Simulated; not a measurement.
# Ga4Mn4Ba2, a composed functional: a self-consistent calculation at fixed positions

Program: an electronic-structure code (development build), plane waves with its own PAW datasets. The cell is a known structure type with other elements put in, then strained and with its atoms displaced. It was generated, and needn't be a real material.

## Input

Lengths are in Å, energies in eV and positions fractional. Keys for the starting density, mixing and convergence are left out.

```yaml
crystal:
  lattice:
    - [4.325366, -0.003541, 0.000918]
    - [-0.003541, 4.323604, 0.000763]
    - [0.002217, 0.001843, 10.43512]
  atoms:
    - { symbol: Ga, position: [0.052692, 0.503124, 0.862695] }
    - { symbol: Ga, position: [0.510581, 0.976125, 0.133295] }
    - { symbol: Mn, position: [0.063783, 0.461287, 0.610039] }
    - { symbol: Mn, position: [0.52831, 0.998188, 0.371674] }
    - { symbol: Ba, position: [0.003988, 0.448805, 0.24581] }
    - { symbol: Ba, position: [0.502025, 0.008655, 0.74866] }
    - { symbol: Ga, position: [0.046832, 0.015781, 0.514391] }
    - { symbol: Ga, position: [0.503666, 0.495008, 0.500836] }
    - { symbol: Mn, position: [0.051637, 0.02435, 0.986953] }
    - { symbol: Mn, position: [0.445788, 0.526709, 0.986608] }
kpoints:
  mp_grid: { grid: [4, 4, 2], shift: [0.0, 0.0, 0.0] }
magnetization:
  spin_polarized: false
scf:
  occupations: { method: fermi_dirac }
  lower_state_search: "off"
hamiltonian:
  pseudopotentials: { kind: paw }
  xc: { exchange: { b88: 0.13, rpbe: 0.87 }, correlation: pbe }
basis:
  ecutwfc: 420
```

## Result

- Free energy: -42687.6117 eV per cell, -4268.7612 eV per atom (its zero depends on the PAW datasets)
- Energy extrapolated to zero smearing: -42687.2390 eV per cell
- Valence electrons: 132
- k-points at the start of the run: 20
- Spin: not polarised

Electrons near each atom are the smooth valence density's integral over a sphere (radii in Å: Ga 1.40, Mn 1.40, Ba 1.40). The spheres may overlap, only waves up to 11 Å⁻¹ are summed, and the values aren't ionic charges.

| Atom | Electrons |
|---|---|
| Ga 1 | 12.47 |
| Ga 2 | 12.20 |
| Mn 3 | 14.79 |
| Mn 4 | 14.45 |
| Ba 5 | 7.46 |
| Ba 6 | 7.51 |
| Ga 7 | 12.35 |
| Ga 8 | 12.32 |
| Mn 9 | 14.39 |
| Mn 10 | 14.53 |

Long-wave Fourier components of the smooth valence density, as its integral over the cell times exp(-iG·r), in electrons:

| h k l | d, Å | Re | Im |
|---|---|---|---|
| 0 0 1 | 10.435 | -0.61 | 2.61 |
| 0 0 2 | 5.218 | 33.8 | 1.86 |
| 1 0 0 | 4.325 | -1.74 | -16.6 |
| 0 1 0 | 4.324 | 0.49 | -4.41 |
| 1 0 1 | 3.996 | 8.23 | 16.5 |
| 1 0 -1 | 3.995 | -8.58 | -25.9 |
| 0 1 1 | 3.995 | 2.44 | -15.8 |
| 0 1 -1 | 3.994 | -0.92 | 25.5 |
| 0 0 3 | 3.478 | 0.13 | 10.2 |
| 1 0 2 | 3.331 | -0.27 | -14.3 |
| 0 1 2 | 3.330 | -4.22 | 0.88 |
| 1 0 -2 | 3.329 | 3.33 | -6.05 |
| 0 1 -2 | 3.329 | -0.61 | -1.38 |
| 1 -1 0 | 3.060 | -5.64 | 15.3 |

This state isn't known to be the ground state.
